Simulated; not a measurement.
# Pr2Bi2, PBE: a self-consistent calculation at fixed positions

Program: an electronic-structure code (development build), plane waves with its own PAW datasets. The cell matches entry 9008699 of the Crystallography Open Database, at 1.016 times its volume per atom.

## Input

Lengths are in Å, energies in eV and positions fractional. Keys for the starting density, mixing and convergence are left out.

```yaml
crystal:
  lattice:
    - [3.24084582, 3.24084582, 6.48169164]
    - [6.48169164, 3.24084582, 3.24084582]
    - [3.24084582, 6.48169164, 3.24084582]
  atoms:
    - { symbol: Pr, position: [0.0, 0.0, 0.0], spin: 2.0 }
    - { symbol: Pr, position: [0.5, 0.5, 0.5], spin: -2.0 }
    - { symbol: Bi, position: [0.25, 0.25, 0.25], spin: 0.0 }
    - { symbol: Bi, position: [0.75, 0.75, 0.75], spin: 0.0 }
kpoints:
  mp_grid: { grid: [5, 5, 5], shift: [0.5, 0.5, 0.5] }
magnetization:
  spin_polarized: true
scf:
  occupations: { method: fermi_dirac }
hamiltonian:
  pseudopotentials: { kind: paw }
  xc: pbe
basis:
  ecutwfc: 420
```

## Result

- Free energy: -38665.9496 eV per cell, -9666.4874 eV per atom (its zero depends on the PAW datasets)
- Energy extrapolated to zero smearing: -38665.7748 eV per cell
- Valence electrons: 56
- k-points at the start of the run: 19
- Spin: collinear
- Total spin moment of the cell: about 0.0 μB

Electrons near each atom are the smooth valence density's integral over a sphere (radii in Å: Pr 1.40, Bi 1.40). The spheres may overlap, only waves up to 11 Å⁻¹ are summed, and the values aren't ionic charges. The spin moments are the program's own, from other spheres that don't overlap.

| Atom | Electrons | Spin moment, μB |
|---|---|---|
| Pr 1 | 10.41 | 2.17 |
| Pr 2 | 10.41 | -2.17 |
| Bi 3 | 13.06 | 0.00 |
| Bi 4 | 13.06 | 0.00 |

Long-wave Fourier components of the smooth valence density, as its integral over the cell times exp(-iG·r), in electrons:

| h k l | d, Å | Re | Im |
|---|---|---|---|
| 1 0 1 | 3.742 | -5.00 | 0.00 |
| 0 1 1 | 3.742 | -5.00 | 0.00 |
| 1 1 0 | 3.742 | -5.00 | 0.00 |
| 2 2 2 | 3.742 | -4.98 | 0.00 |
| 1 2 1 | 3.241 | 29.5 | 0.00 |
| 2 1 1 | 3.241 | 29.5 | 0.00 |
| 1 1 2 | 3.241 | 29.5 | 0.00 |
| 0 1 -1 | 2.292 | 18.0 | 0.00 |
| 1 -1 0 | 2.292 | 18.0 | 0.00 |
| 2 3 3 | 2.292 | 18.0 | 0.00 |
| 3 2 3 | 2.292 | 18.0 | 0.00 |
| 1 0 -1 | 2.292 | 18.0 | 0.00 |
| 3 3 2 | 2.292 | 18.0 | 0.00 |
| 0 2 0 | 1.954 | -3.50 | 0.00 |

This state isn't known to be the ground state. An open f shell has many self-consistent states, and a run often ends in a higher one.
